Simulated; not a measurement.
# K4Sn2Cd2, PBE: a self-consistent calculation at fixed positions

Program: an electronic-structure code (development build), plane waves with its own PAW datasets. The cell is a known structure type with other elements put in, then strained and with its atoms displaced. It was generated, and needn't be a real material.

## Input

Lengths are in Å, energies in eV and positions fractional. Keys for the starting density, mixing and convergence are left out.

```yaml
crystal:
  lattice:
    - [-6.452565, -0.00137, 0.056316]
    - [-0.048678, -4.323023, 5.476044]
    - [-0.046853, 4.294452, 5.45361]
  atoms:
    - { symbol: K, position: [0.764146, 0.310495, 0.994754] }
    - { symbol: K, position: [0.233758, 0.992879, 0.338864] }
    - { symbol: K, position: [0.755899, 0.973639, 0.693537] }
    - { symbol: K, position: [0.28963, 0.693123, 0.929253] }
    - { symbol: Sn, position: [0.737584, 0.779854, 0.216329] }
    - { symbol: Sn, position: [0.312014, 0.253594, 0.768131] }
    - { symbol: Cd, position: [0.015858, 0.451113, 0.468052] }
    - { symbol: Cd, position: [0.516735, 0.536696, 0.516996] }
kpoints:
  mp_grid: { grid: [3, 3, 3], shift: [0.5, 0.0, 0.5] }
magnetization:
  spin_polarized: false
scf:
  occupations: { method: fermi_dirac }
  lower_state_search: "off"
hamiltonian:
  pseudopotentials: { kind: paw }
  xc: pbe
basis:
  ecutwfc: 420
```

## Result

- Free energy: -34709.7320 eV per cell, -4338.7165 eV per atom (its zero depends on the PAW datasets)
- Energy extrapolated to zero smearing: -34709.7188 eV per cell
- Valence electrons: 104
- k-points at the start of the run: 14
- Spin: not polarised

Electrons near each atom are the smooth valence density's integral over a sphere (radii in Å: K 1.40, Sn 1.40, Cd 1.40). The spheres may overlap, only waves up to 11 Å⁻¹ are summed, and the values aren't ionic charges.

| Atom | Electrons |
|---|---|
| K 1 | 7.83 |
| K 2 | 7.83 |
| K 3 | 7.84 |
| K 4 | 7.83 |
| Sn 5 | 12.22 |
| Sn 6 | 12.27 |
| Cd 7 | 18.65 |
| Cd 8 | 18.79 |

Long-wave Fourier components of the smooth valence density, as its integral over the cell times exp(-iG·r), in electrons:

| h k l | d, Å | Re | Im |
|---|---|---|---|
| 0 1 0 | 6.784 | -23.5 | 0.10 |
| 0 0 1 | 6.750 | -24.2 | 2.72 |
| 1 0 0 | 6.452 | -5.82 | 1.23 |
| 0 1 1 | 5.464 | 40.5 | -0.39 |
| 1 1 0 | 4.701 | -8.90 | -5.66 |
| 1 0 1 | 4.689 | 9.28 | -6.46 |
| 1 -1 0 | 4.649 | 11.9 | 9.44 |
| 1 0 -1 | 4.640 | -12.7 | 12.5 |
| 0 1 -1 | 4.309 | 4.92 | 2.38 |
| 1 1 1 | 4.206 | -6.33 | 14.8 |
| 1 -1 -1 | 4.134 | -4.26 | -8.25 |
| 1 1 -1 | 3.584 | 20.8 | 1.35 |
| 1 -1 1 | 3.583 | -13.7 | -2.35 |
| 0 2 0 | 3.392 | 10.1 | 8.09 |

This state isn't known to be the ground state.
